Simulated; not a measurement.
# S8Mg2Sc4, PBE: a self-consistent calculation at fixed positions

Program: an electronic-structure code (development build), plane waves with its own PAW datasets. The cell is strained, with displaced atoms. It was generated, and needn't be a real material.

## Input

Lengths are in Å, energies in eV and positions fractional. Keys for the starting density, mixing and convergence are left out.

```yaml
crystal:
  lattice:
    - [0.132928, 5.201947, 5.146879]
    - [5.430268, 0.032598, 5.24721]
    - [5.327253, 5.199263, 0.135612]
  atoms:
    - { symbol: S, position: [0.383989, 0.361417, 0.391565] }
    - { symbol: S, position: [0.393614, 0.870192, 0.870272] }
    - { symbol: S, position: [0.393447, 0.393289, 0.820664] }
    - { symbol: S, position: [0.853372, 0.395613, 0.866888] }
    - { symbol: S, position: [0.837708, 0.397612, 0.370695] }
    - { symbol: S, position: [0.89798, 0.864611, 0.868352] }
    - { symbol: S, position: [0.392234, 0.843395, 0.401662] }
    - { symbol: S, position: [0.897523, 0.841429, 0.378137] }
    - { symbol: Mg, position: [0.010918, 0.989724, 0.008088] }
    - { symbol: Mg, position: [0.240648, 0.240277, 0.269148] }
    - { symbol: Sc, position: [0.597515, 0.639239, 0.621722] }
    - { symbol: Sc, position: [0.115424, 0.636369, 0.629689] }
    - { symbol: Sc, position: [0.615734, 0.639982, 0.110436] }
    - { symbol: Sc, position: [0.63357, 0.141283, 0.614087] }
kpoints:
  mp_grid: { grid: [3, 3, 3], shift: [0.0, 0.0, 0.0] }
magnetization:
  spin_polarized: false
scf:
  occupations: { method: fermi_dirac }
  lower_state_search: "off"
hamiltonian:
  pseudopotentials: { kind: paw }
  xc: pbe
basis:
  ecutwfc: 420
```

## Result

- Free energy: -19630.3541 eV per cell, -1402.1682 eV per atom (its zero depends on the PAW datasets)
- Energy extrapolated to zero smearing: -19630.3540 eV per cell
- Valence electrons: 112
- k-points at the start of the run: 14
- Spin: not polarised

Electrons near each atom are the smooth valence density's integral over a sphere (radii in Å: S 1.32, Mg 1.40, Sc 1.40). The spheres may overlap, only waves up to 11 Å⁻¹ are summed, and the values aren't ionic charges.

| Atom | Electrons |
|---|---|
| S 1 | 5.46 |
| S 2 | 5.55 |
| S 3 | 5.57 |
| S 4 | 5.43 |
| S 5 | 5.53 |
| S 6 | 5.47 |
| S 7 | 5.62 |
| S 8 | 5.51 |
| Mg 9 | 9.46 |
| Mg 10 | 9.06 |
| Sc 11 | 9.95 |
| Sc 12 | 9.74 |
| Sc 13 | 9.65 |
| Sc 14 | 9.70 |

Long-wave Fourier components of the smooth valence density, as its integral over the cell times exp(-iG·r), in electrons:

| h k l | d, Å | Re | Im |
|---|---|---|---|
| 1 1 1 | 6.127 | -5.75 | -4.16 |
| 0 1 0 | 6.076 | -5.61 | 8.55 |
| 1 0 0 | 5.924 | -6.05 | 4.34 |
| 0 0 1 | 5.918 | -7.70 | 6.39 |
| 0 1 1 | 5.308 | 0.46 | 0.80 |
| 1 0 1 | 5.184 | 2.99 | -0.43 |
| 1 1 0 | 5.125 | 3.43 | -1.19 |
| 1 2 1 | 3.773 | 15.3 | 1.17 |
| 1 1 2 | 3.719 | 15.6 | -5.62 |
| 1 -1 0 | 3.699 | 15.2 | -2.56 |
| 2 1 1 | 3.657 | 15.5 | -2.70 |
| 0 1 -1 | 3.633 | 15.9 | 4.08 |
| 1 0 -1 | 3.607 | 15.3 | 2.87 |
| 1 2 2 | 3.232 | 17.0 | -16.8 |

This state isn't known to be the ground state.
